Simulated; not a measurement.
# Se4CdMg2, a composed functional: a self-consistent calculation at fixed positions

Program: an electronic-structure code (development build), plane waves with its own PAW datasets. The cell is a known structure type with other elements put in, then strained and with its atoms displaced. It was generated, and needn't be a real material.

## Input

Lengths are in Å, energies in eV and positions fractional. Keys for the starting density, mixing and convergence are left out.

```yaml
crystal:
  lattice:
    - [0.019274, 5.42563, -0.002515]
    - [5.47237, 0.019274, -0.00545]
    - [2.751401, 2.725027, -5.57131]
  atoms:
    - { symbol: Se, position: [0.273949, 0.45372, 0.740417] }
    - { symbol: Se, position: [0.60752, 0.089803, 0.264169] }
    - { symbol: Se, position: [0.90108, 0.829402, 0.711235] }
    - { symbol: Se, position: [0.13713, 0.573549, 0.319723] }
    - { symbol: Cd, position: [0.009973, 0.96902, 0.981244] }
    - { symbol: Mg, position: [0.778595, 0.226126, 0.493945] }
    - { symbol: Mg, position: [0.536083, 0.5354, 0.955496] }
kpoints:
  mp_grid: { grid: [4, 4, 3], shift: [0.5, 0.5, 0.0] }
magnetization:
  spin_polarized: false
scf:
  occupations: { method: fermi_dirac, width: 0.0404 }
  lower_state_search: "off"
hamiltonian:
  pseudopotentials: { kind: paw }
  xc:
    exchange: { pbe: { weight: 1.0, kappa: 0.589, mu: 0.1891 } }
    correlation: pbe
basis:
  ecutwfc: 420
```

## Result

- Free energy: -33864.5453 eV per cell, -4837.7922 eV per atom (its zero depends on the PAW datasets)
- Energy extrapolated to zero smearing: -33864.5287 eV per cell
- Valence electrons: 104
- k-points at the start of the run: 24
- Spin: not polarised

Electrons near each atom are the smooth valence density's integral over a sphere (radii in Å: Se 1.40, Cd 1.40, Mg 1.40). The spheres may overlap, only waves up to 11 Å⁻¹ are summed, and the values aren't ionic charges.

| Atom | Electrons |
|---|---|
| Se 1 | 14.92 |
| Se 2 | 15.02 |
| Se 3 | 15.28 |
| Se 4 | 15.03 |
| Cd 5 | 18.87 |
| Mg 6 | 9.34 |
| Mg 7 | 9.44 |

Long-wave Fourier components of the smooth valence density, as its integral over the cell times exp(-iG·r), in electrons:

| h k l | d, Å | Re | Im |
|---|---|---|---|
| 0 0 1 | 5.567 | 5.52 | 4.94 |
| 0 1 1 | 4.915 | -0.15 | 1.28 |
| 0 1 0 | 4.907 | 2.44 | 3.67 |
| 1 0 1 | 4.879 | 6.68 | 5.97 |
| 1 0 0 | 4.876 | 17.4 | 1.83 |
| 1 1 1 | 3.866 | 15.4 | -3.92 |
| 1 -1 0 | 3.839 | 8.09 | 10.7 |
| 1 1 2 | 3.179 | 31.9 | -34.4 |
| 1 1 0 | 3.173 | 18.1 | 42.4 |
| 1 -1 -1 | 3.162 | 29.4 | -46.5 |
| 1 -1 1 | 3.159 | 30.1 | 31.9 |
| 0 1 2 | 3.075 | 11.6 | -13.7 |
| 0 1 -1 | 3.069 | 17.0 | 13.6 |
| 1 0 2 | 3.065 | 11.9 | 10.9 |

This state isn't known to be the ground state.
